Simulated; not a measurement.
# Fe6Ga6Sc, a composed functional: a self-consistent calculation at fixed positions

Program: an electronic-structure code (development build), plane waves with its own PAW datasets. The cell is strained, with displaced atoms. It was generated, and needn't be a real material.

## Input

Lengths are in Å, energies in eV and positions fractional. Keys for the starting density, mixing and convergence are left out.

```yaml
crystal:
  lattice:
    - [-0.147544, -0.018831, 5.0161]
    - [4.221144, -4.314014, 2.400069]
    - [4.357346, 4.302912, -2.64841]
  atoms:
    - { symbol: Fe, position: [0.474572, 0.775089, 0.781656] }
    - { symbol: Fe, position: [0.482638, 0.256564, 0.265051] }
    - { symbol: Ga, position: [0.379092, 0.12623, 0.805233] }
    - { symbol: Ga, position: [0.657179, 0.871365, 0.163038] }
    - { symbol: Ga, position: [0.010228, 0.376566, 0.345604] }
    - { symbol: Ga, position: [0.99662, 0.67045, 0.6615] }
    - { symbol: Sc, position: [0.040642, 0.956872, 0.002837] }
    - { symbol: Ga, position: [0.264703, 0.69037, 0.332417] }
    - { symbol: Ga, position: [0.671309, 0.366022, 0.661955] }
    - { symbol: Fe, position: [0.530847, 0.019185, 0.533573] }
    - { symbol: Fe, position: [0.974798, 0.037649, 0.474629] }
    - { symbol: Fe, position: [0.499741, 0.477352, 0.0149] }
    - { symbol: Fe, position: [0.006939, 0.500873, 0.019114] }
kpoints:
  mp_grid: { grid: [4, 3, 3], shift: [0.5, 0.0, 0.5] }
magnetization:
  spin_polarized: false
scf:
  occupations: { method: fermi_dirac }
  lower_state_search: "off"
hamiltonian:
  pseudopotentials: { kind: paw }
  xc: { exchange: { b88: 0.84, rpw86: 0.16 }, correlation: pbe }
basis:
  ecutwfc: 420
```

## Result

- Free energy: -51862.0090 eV per cell, -3989.3853 eV per atom (its zero depends on the PAW datasets)
- Energy extrapolated to zero smearing: -51861.6307 eV per cell
- Valence electrons: 185
- k-points at the start of the run: 18
- Spin: not polarised

Electrons near each atom are the smooth valence density's integral over a sphere (radii in Å: Fe 1.40, Ga 1.40, Sc 1.40). The spheres may overlap, only waves up to 11 Å⁻¹ are summed, and the values aren't ionic charges.

| Atom | Electrons |
|---|---|
| Fe 1 | 16.07 |
| Fe 2 | 16.10 |
| Ga 3 | 12.66 |
| Ga 4 | 12.46 |
| Ga 5 | 12.28 |
| Ga 6 | 12.17 |
| Sc 7 | 9.62 |
| Ga 8 | 12.28 |
| Ga 9 | 12.20 |
| Fe 10 | 16.03 |
| Fe 11 | 16.02 |
| Fe 12 | 15.77 |
| Fe 13 | 15.96 |

Long-wave Fourier components of the smooth valence density, as its integral over the cell times exp(-iG·r), in electrons:

| h k l | d, Å | Re | Im |
|---|---|---|---|
| 0 1 0 | 6.078 | 0.63 | -0.45 |
| 0 0 1 | 6.060 | -3.46 | -1.65 |
| 1 0 -1 | 4.439 | -4.87 | 5.74 |
| 1 1 -1 | 4.343 | -23.1 | -1.63 |
| 1 0 0 | 4.314 | -17.1 | -1.71 |
| 0 1 -1 | 4.299 | -13.6 | 2.82 |
| 0 1 1 | 4.284 | -37.0 | 15.1 |
| 1 1 0 | 4.219 | -6.26 | 10.8 |
| 1 0 -2 | 3.127 | 3.21 | 2.61 |
| 1 -1 -1 | 3.122 | -0.24 | 3.30 |
| 1 1 -2 | 3.096 | 0.92 | -6.53 |
| 1 -1 0 | 3.080 | -17.3 | -5.65 |
| 0 2 0 | 3.039 | 14.1 | 7.33 |
| 0 0 2 | 3.030 | 1.01 | -1.82 |

This state isn't known to be the ground state.
